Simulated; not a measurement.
# I2Ba2H2, CAM-B3LYP: a self-consistent calculation at fixed positions

Program: an electronic-structure code (development build), plane waves with its own PAW datasets. The cell is strained, with displaced atoms. It was generated, and needn't be a real material.

## Input

Lengths are in Å, energies in eV and positions fractional. Keys for the starting density, mixing and convergence are left out.

```yaml
crystal:
  lattice:
    - [4.512201, 0.121369, -0.026643]
    - [0.121369, 4.611554, 0.018274]
    - [-0.043795, 0.030039, 7.612551]
  atoms:
    - { symbol: I, position: [0.238202, 0.278548, 0.649448] }
    - { symbol: I, position: [0.764877, 0.761896, 0.350611] }
    - { symbol: Ba, position: [0.227446, 0.253538, 0.159932] }
    - { symbol: Ba, position: [0.760267, 0.789866, 0.79691] }
    - { symbol: H, position: [0.763419, 0.261074, 0.994427] }
    - { symbol: H, position: [0.278527, 0.778089, 0.00338] }
kpoints:
  mp_grid: { grid: [2, 2, 1], shift: [0, 0, 0] }
magnetization:
  spin_polarized: false
scf:
  occupations: { method: fermi_dirac }
hamiltonian:
  pseudopotentials: { kind: paw }
  xc: cam_b3lyp
basis:
  ecutwfc: 420
```

## Result

The hybrid ran on the mesh above. Its free energy and density were then corrected to a 4×4×3 mesh, by adding the change that a BLYP run showed between the two meshes.

- Free energy: -27060.0318 eV per cell, -4510.0053 eV per atom (its zero depends on the PAW datasets)
- Valence electrons: 56
- k-points at the start of the run: 4
- Spin: not polarised

Electrons near each atom are the smooth valence density's integral over a sphere (radii in Å: I 1.40, Ba 1.40, H 0.66). The spheres may overlap, only waves up to 11 Å⁻¹ are summed, and the values aren't ionic charges.

| Atom | Electrons |
|---|---|
| I 1 | 15.24 |
| I 2 | 15.23 |
| Ba 3 | 7.35 |
| Ba 4 | 7.35 |
| H 5 | 0.67 |
| H 6 | 0.66 |

Long-wave Fourier components of the smooth valence density, as its integral over the cell times exp(-iG·r), in electrons:

| h k l | d, Å | Re | Im |
|---|---|---|---|
| 0 0 1 | 7.612 | -9.56 | 0.91 |
| 0 1 0 | 4.606 | 0.07 | -0.01 |
| 1 0 0 | 4.507 | 3.33 | 0.05 |
| 0 1 1 | 3.956 | 12.0 | -2.67 |
| 0 1 -1 | 3.926 | -9.71 | -0.19 |
| 1 0 -1 | 3.899 | -11.6 | -0.74 |
| 1 0 1 | 3.858 | 9.89 | -1.66 |
| 0 0 2 | 3.806 | -11.6 | -1.66 |
| 1 1 0 | 3.311 | -27.9 | 3.33 |
| 1 -1 0 | 3.139 | 26.3 | 3.74 |
| 1 1 -1 | 3.039 | 11.7 | -1.68 |
| 1 1 1 | 3.033 | 10.0 | -2.31 |
| 0 1 2 | 2.946 | -23.8 | 1.65 |
| 1 0 -2 | 2.925 | 22.7 | -1.19 |

This state isn't known to be the ground state.
